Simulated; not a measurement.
# Cu2Al2O4, BLYP +U: a self-consistent calculation at fixed positions

Program: an electronic-structure code (development build), plane waves with its own PAW datasets. The cell is a slab in vacuum. It was generated, and needn't be a real material.

## Input

Lengths are in Å, energies in eV and positions fractional. Keys for the starting density, mixing and convergence are left out.

```yaml
crystal:
  lattice:
    - [4.976667, 0.0, 0.0]
    - [0.011197, 11.067467, 0.0]
    - [0.0, 0.0, 17.3449532]
  atoms:
    - { symbol: Cu, position: [0.587426, 0.239053, 0.50040823], spin: 1.0 }
    - { symbol: Cu, position: [0.938352, 0.740689, 0.50994391], spin: 1.0 }
    - { symbol: Al, position: [0.284985, 0.975309, 0.50025284] }
    - { symbol: Al, position: [0.2773, 0.486688, 0.49995479] }
    - { symbol: O, position: [0.583241, 0.07468, 0.50174445] }
    - { symbol: O, position: [0.892722, 0.578692, 0.50366002] }
    - { symbol: O, position: [0.578357, 0.400672, 0.5055334] }
    - { symbol: O, position: [0.901959, 0.912307, 0.49005609] }
kpoints:
  mp_grid: { grid: [4, 2, 1], shift: [0.5, 0.0, 0.0] }
magnetization:
  spin_polarized: true
scf:
  occupations: { method: fermi_dirac }
  lower_state_search: "off"
hamiltonian:
  pseudopotentials: { kind: paw }
  xc: blyp
  hubbard:
    projectors: all-electron-ortho-atomic
    sites:
      - { species: Cu, l: d, u_eff: 6.55 }
      - { species: O, l: p, u_eff: 1.2 }
efield:
  axis: 3
  dipole_correction: true
basis:
  ecutwfc: 420
```

## Result

- Free energy: -16618.4092 eV per cell, -2077.3011 eV per atom (its zero depends on the PAW datasets)
- Energy extrapolated to zero smearing: -16618.3996 eV per cell
- Valence electrons: 68
- k-points at the start of the run: 4
- Spin: collinear, with every site's spin moment under 0.01 μB

Electrons near each atom are the smooth valence density's integral over a sphere (radii in Å: Cu 1.40, Al 1.40, O 0.95). The spheres may overlap, only waves up to 11 Å⁻¹ are summed, and the values aren't ionic charges.

| Atom | Electrons |
|---|---|
| Cu 1 | 19.07 |
| Cu 2 | 18.83 |
| Al 3 | 2.01 |
| Al 4 | 2.08 |
| O 5 | 5.60 |
| O 6 | 5.47 |
| O 7 | 5.64 |
| O 8 | 5.46 |

Long-wave Fourier components of the smooth valence density, as its integral over the cell times exp(-iG·r), in electrons:

| h k l | d, Å | Re | Im |
|---|---|---|---|
| 0 0 1 | 17.345 | -67.1 | 1.26 |
| 0 1 0 | 11.068 | 0.51 | -0.08 |
| 0 1 1 | 9.330 | -1.30 | -0.51 |
| 0 1 -1 | 9.330 | 0.30 | 0.76 |
| 0 0 2 | 8.672 | 64.4 | -2.45 |
| 0 1 2 | 6.826 | 2.03 | 0.95 |
| 0 1 -2 | 6.826 | -1.09 | -1.49 |
| 0 0 3 | 5.782 | -60.5 | 3.51 |
| 0 2 0 | 5.534 | -20.6 | -2.61 |
| 0 2 1 | 5.272 | 21.0 | 1.54 |
| 0 2 -1 | 5.272 | 20.2 | 3.71 |
| 0 1 3 | 5.125 | -2.68 | -1.23 |
| 0 1 -3 | 5.125 | 1.82 | 2.20 |
| 1 0 0 | 4.977 | -0.03 | 25.2 |

This state isn't known to be the ground state.
